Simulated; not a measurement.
# SnTl2Cl6, PBEsol: a self-consistent calculation at fixed positions

Program: an electronic-structure code (development build), plane waves with its own PAW datasets. The cell matches entry 1010177 of the Crystallography Open Database, at 1.032 times its volume per atom.

## Input

Lengths are in Å, energies in eV and positions fractional. Keys for the starting density, mixing and convergence are left out.

```yaml
crystal:
  lattice:
    - [0.0, 5.037415, 5.037415]
    - [5.037415, 0.0, 5.037415]
    - [5.037415, 5.037415, 0.0]
  atoms:
    - { symbol: Sn, position: [0.0, 0.0, 0.0] }
    - { symbol: Tl, position: [0.25, 0.25, 0.25] }
    - { symbol: Tl, position: [0.75, 0.75, 0.75] }
    - { symbol: Cl, position: [0.76, 0.24, 0.24] }
    - { symbol: Cl, position: [0.24, 0.76, 0.24] }
    - { symbol: Cl, position: [0.24, 0.76, 0.76] }
    - { symbol: Cl, position: [0.76, 0.24, 0.76] }
    - { symbol: Cl, position: [0.24, 0.24, 0.76] }
    - { symbol: Cl, position: [0.76, 0.76, 0.24] }
kpoints:
  mp_grid: { grid: [3, 3, 3], shift: [0.0, 0.0, 0.0] }
magnetization:
  spin_polarized: false
scf:
  occupations: { method: fermi_dirac }
  lower_state_search: "off"
hamiltonian:
  pseudopotentials: { kind: paw }
  xc: pbesol
basis:
  ecutwfc: 420
```

## Result

- Free energy: -34914.8800 eV per cell, -3879.4311 eV per atom (its zero depends on the PAW datasets)
- Energy extrapolated to zero smearing: -34914.8800 eV per cell
- Valence electrons: 82
- k-points at the start of the run: 4
- Spin: not polarised

Electrons near each atom are the smooth valence density's integral over a sphere (radii in Å: Sn 1.40, Tl 1.40, Cl 1.28). The spheres may overlap, only waves up to 11 Å⁻¹ are summed, and the values aren't ionic charges.

| Atom | Electrons |
|---|---|
| Sn 1 | 12.39 |
| Tl 2 | 11.06 |
| Tl 3 | 11.06 |
| Cl 4 | 6.20 |
| Cl 5 | 6.20 |
| Cl 6 | 6.20 |
| Cl 7 | 6.20 |
| Cl 8 | 6.20 |
| Cl 9 | 6.20 |

Long-wave Fourier components of the smooth valence density, as its integral over the cell times exp(-iG·r), in electrons:

| h k l | d, Å | Re | Im |
|---|---|---|---|
| 0 0 1 | 5.817 | 13.8 | 0.00 |
| 0 1 0 | 5.817 | 13.8 | 0.00 |
| 1 0 0 | 5.817 | 13.8 | 0.00 |
| 1 1 1 | 5.817 | 13.8 | 0.00 |
| 0 1 1 | 5.037 | 2.11 | 0.00 |
| 1 0 1 | 5.037 | 2.11 | 0.00 |
| 1 1 0 | 5.037 | 2.11 | 0.00 |
| 0 1 -1 | 3.562 | 16.7 | 0.00 |
| 1 0 -1 | 3.562 | 16.7 | 0.00 |
| 1 1 2 | 3.562 | 16.7 | 0.00 |
| 1 -1 0 | 3.562 | 16.7 | 0.00 |
| 1 2 1 | 3.562 | 16.7 | 0.00 |
| 2 1 1 | 3.562 | 16.7 | 0.00 |
| 0 1 2 | 3.038 | 7.66 | 0.00 |

This state isn't known to be the ground state.
